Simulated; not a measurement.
# WCl6C, r2SCAN: a self-consistent calculation at fixed positions

Program: an electronic-structure code (development build), plane waves with its own PAW datasets. The cell is a crystal's, with a point defect. It was generated, and needn't be a real material.

## Input

Lengths are in Å, energies in eV and positions fractional. Keys for the starting density, mixing and convergence are left out.

```yaml
crystal:
  lattice:
    - [3.016877, 5.304774, -0.005893]
    - [-3.102495, 5.354206, -0.027715]
    - [-3.054026, 1.783488, 5.757472]
  atoms:
    - { symbol: W, position: [0.009962, 0.9947, 0.002356] }
    - { symbol: Cl, position: [0.35947, 0.846149, 0.24436] }
    - { symbol: Cl, position: [0.780041, 0.145177, 0.232085] }
    - { symbol: Cl, position: [0.083087, 0.553946, 0.250234] }
    - { symbol: Cl, position: [0.61699, 0.180695, 0.761388] }
    - { symbol: Cl, position: [0.235706, 0.855603, 0.767209] }
    - { symbol: Cl, position: [0.926943, 0.446433, 0.767184] }
    - { symbol: C, position: [0.129468, 0.66584, 0.565686] }
kpoints:
  mp_grid: { grid: [4, 4, 3], shift: [0.5, 0.0, 0.0] }
magnetization:
  spin_polarized: false
scf:
  occupations: { method: fermi_dirac, width: 0.0311 }
  lower_state_search: "off"
hamiltonian:
  pseudopotentials: { kind: paw }
  xc: r2scan
basis:
  ecutwfc: 500
```

## Result

- Free energy: -17149.9065 eV per cell, -2143.7383 eV per atom (its zero depends on the PAW datasets)
- Energy extrapolated to zero smearing: -17149.8969 eV per cell
- Valence electrons: 60
- k-points at the start of the run: 24
- Spin: not polarised

Electrons near each atom are the smooth valence density's integral over a sphere (radii in Å: W 1.40, Cl 1.28, C 1.06). The spheres may overlap, only waves up to 11 Å⁻¹ are summed, and the values aren't ionic charges.

| Atom | Electrons |
|---|---|
| W 1 | 12.85 |
| Cl 2 | 6.33 |
| Cl 3 | 6.26 |
| Cl 4 | 6.28 |
| Cl 5 | 6.26 |
| Cl 6 | 6.26 |
| Cl 7 | 6.29 |
| C 8 | 2.93 |

Long-wave Fourier components of the smooth valence density, as its integral over the cell times exp(-iG·r), in electrons:

| h k l | d, Å | Re | Im |
|---|---|---|---|
| 0 0 1 | 5.774 | 10.8 | 1.06 |
| 1 1 0 | 5.102 | 16.8 | 2.41 |
| 0 1 1 | 5.093 | 16.0 | -4.00 |
| 1 0 0 | 5.046 | 16.3 | -3.81 |
| 0 1 0 | 4.566 | 10.3 | 2.40 |
| 1 1 1 | 4.526 | 11.7 | -3.32 |
| 1 0 -1 | 4.496 | 9.74 | 1.98 |
| 1 1 -1 | 3.371 | 6.73 | -2.32 |
| 1 0 1 | 3.351 | 5.74 | 1.04 |
| 0 1 2 | 3.349 | 7.05 | 1.73 |
| 1 2 1 | 3.094 | -0.09 | 0.41 |
| 1 -1 -1 | 3.059 | -0.04 | 0.54 |
| 2 1 0 | 3.051 | -1.47 | 0.13 |
| 0 1 -1 | 2.919 | 6.11 | -0.62 |

This state isn't known to be the ground state.
